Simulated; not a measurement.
# In2Pr2Ag4, PBE: a self-consistent calculation at fixed positions

Program: an electronic-structure code (development build), plane waves with its own PAW datasets. The cell is strained, with displaced atoms. It was generated, and needn't be a real material.

## Input

Lengths are in Å, energies in eV and positions fractional. Keys for the starting density, mixing and convergence are left out.

```yaml
crystal:
  lattice:
    - [-3.505618, 0.068393, 3.468355]
    - [3.477121, -0.02404, 3.439857]
    - [-0.092433, 6.833686, 0.044354]
  atoms:
    - { symbol: In, position: [0.004637, 0.971504, 0.00442] }
    - { symbol: In, position: [0.484288, 0.483603, 0.502441] }
    - { symbol: Pr, position: [0.003993, 0.005827, 0.469622] }
    - { symbol: Pr, position: [0.530654, 0.489326, 0.955852] }
    - { symbol: Ag, position: [0.97702, 0.50137, 0.240484] }
    - { symbol: Ag, position: [0.507608, 0.989802, 0.756958] }
    - { symbol: Ag, position: [0.006297, 0.536846, 0.74778] }
    - { symbol: Ag, position: [0.510976, 0.989744, 0.235366] }
kpoints:
  mp_grid: { grid: [4, 4, 3], shift: [0.5, 0.5, 0.0] }
magnetization:
  spin_polarized: false
scf:
  occupations: { method: fermi_dirac }
  lower_state_search: "off"
hamiltonian:
  pseudopotentials: { kind: paw }
  xc: pbe
basis:
  ecutwfc: 420
```

## Result

- Free energy: -55427.3201 eV per cell, -6928.4150 eV per atom (its zero depends on the PAW datasets)
- Energy extrapolated to zero smearing: -55426.8801 eV per cell
- Valence electrons: 128
- k-points at the start of the run: 24
- Spin: not polarised

Electrons near each atom are the smooth valence density's integral over a sphere (radii in Å: In 1.40, Pr 1.40, Ag 1.40). The spheres may overlap, only waves up to 11 Å⁻¹ are summed, and the values aren't ionic charges.

| Atom | Electrons |
|---|---|
| In 1 | 11.59 |
| In 2 | 11.54 |
| Pr 3 | 10.52 |
| Pr 4 | 10.60 |
| Ag 5 | 18.20 |
| Ag 6 | 18.23 |
| Ag 7 | 18.25 |
| Ag 8 | 18.18 |

Long-wave Fourier components of the smooth valence density, as its integral over the cell times exp(-iG·r), in electrons:

| h k l | d, Å | Re | Im |
|---|---|---|---|
| 0 0 1 | 6.831 | 2.94 | 0.85 |
| 1 0 0 | 4.930 | 0.08 | 3.79 |
| 0 1 0 | 4.891 | 0.26 | 5.72 |
| 1 0 1 | 4.052 | 4.84 | -1.38 |
| 0 1 -1 | 3.995 | 7.83 | 6.11 |
| 0 1 1 | 3.959 | 1.59 | -1.10 |
| 1 0 -1 | 3.946 | -0.23 | 6.38 |
| 1 -1 0 | 3.490 | -24.8 | -4.85 |
| 1 1 0 | 3.454 | -24.7 | 3.37 |
| 0 0 2 | 3.416 | -26.1 | 1.92 |
| 1 -1 1 | 3.142 | -1.65 | -2.62 |
| 1 1 1 | 3.098 | -7.22 | -0.23 |
| 1 -1 -1 | 3.075 | -3.92 | -3.26 |
| 1 1 -1 | 3.067 | 2.36 | -1.59 |

This state isn't known to be the ground state.
